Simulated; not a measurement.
# Ru4La2, r2SCAN: a self-consistent calculation at fixed positions

Program: an electronic-structure code (development build), plane waves with its own PAW datasets. The cell is strained, with displaced atoms. It was generated, and needn't be a real material.

## Input

Lengths are in Å, energies in eV and positions fractional. Keys for the starting density, mixing and convergence are left out.

```yaml
crystal:
  lattice:
    - [-0.006758, 3.960879, 3.969436]
    - [3.949358, -0.00053, 3.963209]
    - [3.959554, 3.964847, -0.010726]
  atoms:
    - { symbol: Ru, position: [0.609293, 0.675698, 0.598744] }
    - { symbol: Ru, position: [0.121502, 0.628472, 0.642729] }
    - { symbol: Ru, position: [0.622728, 0.62961, 0.101636] }
    - { symbol: Ru, position: [0.605163, 0.17869, 0.633775] }
    - { symbol: La, position: [0.010824, 0.977709, 0.053436] }
    - { symbol: La, position: [0.245626, 0.208416, 0.276555] }
kpoints:
  mp_grid: { grid: [4, 4, 4], shift: [0.5, 0.0, 0.0] }
magnetization:
  spin_polarized: false
scf:
  occupations: { method: fermi_dirac }
  lower_state_search: "off"
hamiltonian:
  pseudopotentials: { kind: paw }
  xc: r2scan
basis:
  ecutwfc: 500
```

## Result

- Free energy: -36092.0835 eV per cell, -6015.3472 eV per atom (its zero depends on the PAW datasets)
- Energy extrapolated to zero smearing: -36091.9534 eV per cell
- Valence electrons: 86
- k-points at the start of the run: 32
- Spin: not polarised

Electrons near each atom are the smooth valence density's integral over a sphere (radii in Å: Ru 1.40, La 1.40). The spheres may overlap, only waves up to 11 Å⁻¹ are summed, and the values aren't ionic charges.

| Atom | Electrons |
|---|---|
| Ru 1 | 15.08 |
| Ru 2 | 15.08 |
| Ru 3 | 15.04 |
| Ru 4 | 15.05 |
| La 5 | 8.31 |
| La 6 | 8.32 |

Long-wave Fourier components of the smooth valence density, as its integral over the cell times exp(-iG·r), in electrons:

| h k l | d, Å | Re | Im |
|---|---|---|---|
| 0 0 1 | 4.587 | -11.3 | 10.3 |
| 1 0 0 | 4.581 | -12.9 | 8.68 |
| 0 1 0 | 4.571 | -9.23 | 12.8 |
| 1 1 1 | 4.571 | -13.5 | -10.9 |
| 1 1 0 | 3.972 | -0.03 | -1.27 |
| 1 0 1 | 3.963 | 2.65 | -1.27 |
| 0 1 1 | 3.958 | -0.34 | -2.47 |
| 1 0 -1 | 2.809 | 6.69 | 2.65 |
| 0 1 -1 | 2.807 | 5.62 | 3.86 |
| 2 1 1 | 2.804 | 6.49 | -0.17 |
| 1 1 2 | 2.802 | 5.95 | -10.5 |
| 1 -1 0 | 2.799 | 6.84 | -1.97 |
| 1 2 1 | 2.797 | 8.67 | 9.09 |
| 1 1 -1 | 2.397 | 15.1 | -11.3 |

This state isn't known to be the ground state.
